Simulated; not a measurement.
# Ba2Fe4, revPBE: a self-consistent calculation at fixed positions

Program: an electronic-structure code (development build), plane waves with its own PAW datasets. The cell is a known structure type with other elements put in, at an estimated volume. It was generated, and needn't be a real material.

## Input

Lengths are in Å, energies in eV and positions fractional. Keys for the starting density, mixing and convergence are left out.

```yaml
crystal:
  lattice:
    - [4.48071201, 0.0, 0.0]
    - [0.0, 3.77093057, 0.0]
    - [-1.63513691, 0.0, 7.99765328]
  atoms:
    - { symbol: Ba, position: [0.41978, 0.25, 0.2847] }
    - { symbol: Ba, position: [0.58022, 0.75, 0.7153] }
    - { symbol: Fe, position: [0.82881, 0.25, 0.02234] }
    - { symbol: Fe, position: [0.17119, 0.75, 0.97766] }
    - { symbol: Fe, position: [0.0391, 0.25, 0.6047] }
    - { symbol: Fe, position: [0.9609, 0.75, 0.3953] }
kpoints:
  mp_grid: { grid: [4, 5, 3], shift: [0.0, 0.0, 0.5] }
magnetization:
  spin_polarized: false
scf:
  occupations: { method: fermi_dirac }
  lower_state_search: "off"
hamiltonian:
  pseudopotentials: { kind: paw }
  xc: revpbe
basis:
  ecutwfc: 420
```

## Result

- Free energy: -29839.4517 eV per cell, -4973.2419 eV per atom (its zero depends on the PAW datasets)
- Energy extrapolated to zero smearing: -29839.1082 eV per cell
- Valence electrons: 84
- k-points at the start of the run: 21
- Spin: not polarised

Electrons near each atom are the smooth valence density's integral over a sphere (radii in Å: Ba 1.40, Fe 1.40). The spheres may overlap, only waves up to 11 Å⁻¹ are summed, and the values aren't ionic charges.

| Atom | Electrons |
|---|---|
| Ba 1 | 7.53 |
| Ba 2 | 7.53 |
| Fe 3 | 15.29 |
| Fe 4 | 15.29 |
| Fe 5 | 15.39 |
| Fe 6 | 15.39 |

Long-wave Fourier components of the smooth valence density, as its integral over the cell times exp(-iG·r), in electrons:

| h k l | d, Å | Re | Im |
|---|---|---|---|
| 0 0 1 | 7.998 | 2.40 | 0.00 |
| 1 0 0 | 4.390 | 29.0 | 0.00 |
| 1 0 -1 | 4.221 | -7.76 | 0.00 |
| 0 0 2 | 3.999 | 22.4 | 0.00 |
| 1 0 1 | 3.559 | -3.19 | 0.00 |
| 0 1 1 | 3.411 | 3.24 | 0.00 |
| 0 1 -1 | 3.411 | -3.24 | 0.00 |
| 1 0 -2 | 3.304 | 21.6 | 0.00 |
| 1 1 0 | 2.861 | 11.1 | 0.00 |
| 1 -1 0 | 2.861 | -11.1 | 0.00 |
| 1 1 -1 | 2.812 | 7.26 | 0.00 |
| 1 -1 -1 | 2.812 | -7.26 | 0.00 |
| 0 1 2 | 2.744 | -24.4 | 0.00 |
| 0 1 -2 | 2.744 | 24.4 | 0.00 |

This state isn't known to be the ground state.
